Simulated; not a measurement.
# ScGaNi2Ge, PBE: a self-consistent calculation at fixed positions

Program: an electronic-structure code (development build), plane waves with its own PAW datasets. The cell is a crystal's, with a point defect. It was generated, and needn't be a real material.

## Input

Lengths are in Å, energies in eV and positions fractional. Keys for the starting density, mixing and convergence are left out.

```yaml
crystal:
  lattice:
    - [-0.009269, 3.330961, 3.313361]
    - [3.289036, 0.008592, 3.2955]
    - [3.304938, 3.329002, -0.007309]
  atoms:
    - { symbol: Sc, position: [0.500607, 0.520421, 0.439962] }
    - { symbol: Ga, position: [0.025669, 0.960484, 0.986869] }
    - { symbol: Ni, position: [0.281816, 0.251189, 0.222424] }
    - { symbol: Ni, position: [0.719318, 0.79289, 0.736919] }
    - { symbol: Ge, position: [0.000365, 0.387341, 0.967034] }
kpoints:
  mp_grid: { grid: [5, 5, 5], shift: [0.5, 0.5, 0.5] }
magnetization:
  spin_polarized: false
scf:
  occupations: { method: fermi_dirac }
  lower_state_search: "off"
hamiltonian:
  pseudopotentials: { kind: paw }
  xc: pbe
basis:
  ecutwfc: 420
```

## Result

- Free energy: -21887.5266 eV per cell, -4377.5053 eV per atom (its zero depends on the PAW datasets)
- Energy extrapolated to zero smearing: -21887.4836 eV per cell
- Valence electrons: 74
- k-points at the start of the run: 63
- Spin: not polarised

Electrons near each atom are the smooth valence density's integral over a sphere (radii in Å: Sc 1.40, Ga 1.40, Ni 1.38, Ge 1.40). The spheres may overlap, only waves up to 11 Å⁻¹ are summed, and the values aren't ionic charges.

| Atom | Electrons |
|---|---|
| Sc 1 | 9.84 |
| Ga 2 | 12.65 |
| Ni 3 | 18.07 |
| Ni 4 | 18.24 |
| Ge 5 | 15.52 |

Long-wave Fourier components of the smooth valence density, as its integral over the cell times exp(-iG·r), in electrons:

| h k l | d, Å | Re | Im |
|---|---|---|---|
| 1 0 0 | 3.835 | 7.63 | -1.60 |
| 0 0 1 | 3.832 | 15.3 | 0.47 |
| 1 1 1 | 3.821 | -3.47 | -8.83 |
| 0 1 0 | 3.808 | -2.14 | -4.19 |
| 1 0 1 | 3.326 | -2.09 | 0.38 |
| 1 1 0 | 3.308 | -19.7 | -2.76 |
| 0 1 1 | 3.301 | -18.7 | -3.06 |
| 2 1 1 | 2.349 | 30.7 | -5.73 |
| 1 0 -1 | 2.346 | 42.9 | -8.39 |
| 1 1 2 | 2.345 | 31.5 | 0.05 |
| 0 1 -1 | 2.342 | 27.5 | -11.3 |
| 1 -1 0 | 2.341 | 28.0 | 5.96 |
| 1 2 1 | 2.328 | 34.7 | 8.42 |
| 2 0 1 | 2.005 | 16.9 | -0.85 |

This state isn't known to be the ground state.
